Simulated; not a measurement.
# Sb4In2, PBE: a self-consistent calculation at fixed positions

Program: an electronic-structure code (development build), plane waves with its own PAW datasets. The cell is a known structure type with other elements put in, then strained and with its atoms displaced. It was generated, and needn't be a real material.

## Input

Lengths are in Å, energies in eV and positions fractional. Keys for the starting density, mixing and convergence are left out.

```yaml
crystal:
  lattice:
    - [-3.50033, 3.488238, 2.919144]
    - [3.522086, -3.517644, 2.978632]
    - [3.439534, 3.456848, -2.953335]
  atoms:
    - { symbol: Sb, position: [0.628495, 0.149651, 0.811055] }
    - { symbol: Sb, position: [0.149868, 0.363706, 0.502644] }
    - { symbol: Sb, position: [0.374089, 0.863954, 0.197093] }
    - { symbol: Sb, position: [0.866515, 0.664573, 0.497258] }
    - { symbol: In, position: [0.281293, 0.256196, 0.007215] }
    - { symbol: In, position: [0.764794, 0.762164, 0.996994] }
kpoints:
  mp_grid: { grid: [4, 4, 4], shift: [0.5, 0.5, 0.0] }
magnetization:
  spin_polarized: false
scf:
  occupations: { method: fermi_dirac }
  lower_state_search: "off"
hamiltonian:
  pseudopotentials: { kind: paw }
  xc: pbe
basis:
  ecutwfc: 420
```

## Result

- Free energy: -37130.9589 eV per cell, -6188.4931 eV per atom (its zero depends on the PAW datasets)
- Energy extrapolated to zero smearing: -37130.9013 eV per cell
- Valence electrons: 86
- k-points at the start of the run: 32
- Spin: not polarised

Electrons near each atom are the smooth valence density's integral over a sphere (radii in Å: Sb 1.40, In 1.40). The spheres may overlap, only waves up to 11 Å⁻¹ are summed, and the values aren't ionic charges.

| Atom | Electrons |
|---|---|
| Sb 1 | 13.09 |
| Sb 2 | 13.05 |
| Sb 3 | 13.06 |
| Sb 4 | 13.09 |
| In 5 | 11.64 |
| In 6 | 11.61 |

Long-wave Fourier components of the smooth valence density, as its integral over the cell times exp(-iG·r), in electrons:

| h k l | d, Å | Re | Im |
|---|---|---|---|
| 1 -1 0 | 4.960 | 2.96 | -2.38 |
| 0 0 1 | 4.874 | 5.05 | -0.49 |
| 0 1 -1 | 4.517 | 2.28 | -1.01 |
| 0 1 0 | 4.516 | 1.28 | 0.56 |
| 1 0 -1 | 4.484 | -5.29 | 0.98 |
| 1 0 0 | 4.473 | -2.59 | -0.46 |
| 1 -1 -1 | 3.480 | 3.34 | -1.95 |
| 1 -1 1 | 3.472 | 6.20 | -1.94 |
| 1 1 -1 | 2.949 | 19.6 | -0.06 |
| 1 -2 0 | 2.780 | -23.1 | -2.69 |
| 1 -2 1 | 2.778 | 27.0 | 2.40 |
| 2 -1 -1 | 2.755 | -21.7 | 0.21 |
| 2 -1 0 | 2.750 | 25.9 | 0.51 |
| 0 1 -2 | 2.740 | -24.0 | 0.64 |

This state isn't known to be the ground state.
